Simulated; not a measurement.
# CeS, r2SCAN: a self-consistent calculation at fixed positions

Program: an electronic-structure code (development build), plane waves with its own PAW datasets. The cell is a known structure type with other elements put in, at an estimated volume. It was generated, and needn't be a real material.

## Input

Lengths are in Å, energies in eV and positions fractional. Keys for the starting density, mixing and convergence are left out.

```yaml
crystal:
  lattice:
    - [0.0, 2.931135, 2.931135]
    - [2.931135, 0.0, 2.931135]
    - [2.931135, 2.931135, 0.0]
  atoms:
    - { symbol: Ce, position: [0.0, 0.0, 0.0] }
    - { symbol: S, position: [0.5, 0.5, 0.5] }
kpoints:
  mp_grid: { grid: [5, 5, 5], shift: [0.0, 0.0, 0.0] }
magnetization:
  spin_polarized: false
scf:
  occupations: { method: gaussian, width: 0.0128 }
  lower_state_search: standard
hamiltonian:
  pseudopotentials: { kind: paw }
  xc: r2scan
basis:
  ecutwfc: 500
```

## Result

- Free energy: -7499.9191 eV per cell, -3749.9595 eV per atom (its zero depends on the PAW datasets)
- Energy extrapolated to zero smearing: -7499.9191 eV per cell
- Valence electrons: 18
- k-points at the start of the run: 10
- Spin: not polarised

Electrons near each atom are the smooth valence density's integral over a sphere (radii in Å: Ce 1.40, S 1.32). The spheres may overlap, only waves up to 11 Å⁻¹ are summed, and the values aren't ionic charges.

| Atom | Electrons |
|---|---|
| Ce 1 | 9.29 |
| S 2 | 5.44 |

Long-wave Fourier components of the smooth valence density, as its integral over the cell times exp(-iG·r), in electrons:

| h k l | d, Å | Re | Im |
|---|---|---|---|
| 0 0 1 | 3.385 | 2.27 | 0.00 |
| 0 1 0 | 3.385 | 2.27 | 0.00 |
| 1 0 0 | 3.385 | 2.27 | 0.00 |
| 1 1 1 | 3.385 | 2.27 | 0.00 |
| 0 1 1 | 2.931 | 6.89 | 0.00 |
| 1 0 1 | 2.931 | 6.89 | 0.00 |
| 1 1 0 | 2.931 | 6.89 | 0.00 |
| 1 2 1 | 2.073 | 2.72 | 0.00 |
| 2 1 1 | 2.073 | 2.72 | 0.00 |
| 0 1 -1 | 2.073 | 2.72 | 0.00 |
| 1 0 -1 | 2.073 | 2.72 | 0.00 |
| 1 1 2 | 2.073 | 2.72 | 0.00 |
| 1 -1 0 | 2.073 | 2.72 | 0.00 |
| 0 1 2 | 1.768 | 0.42 | 0.00 |

This state isn't known to be the ground state.
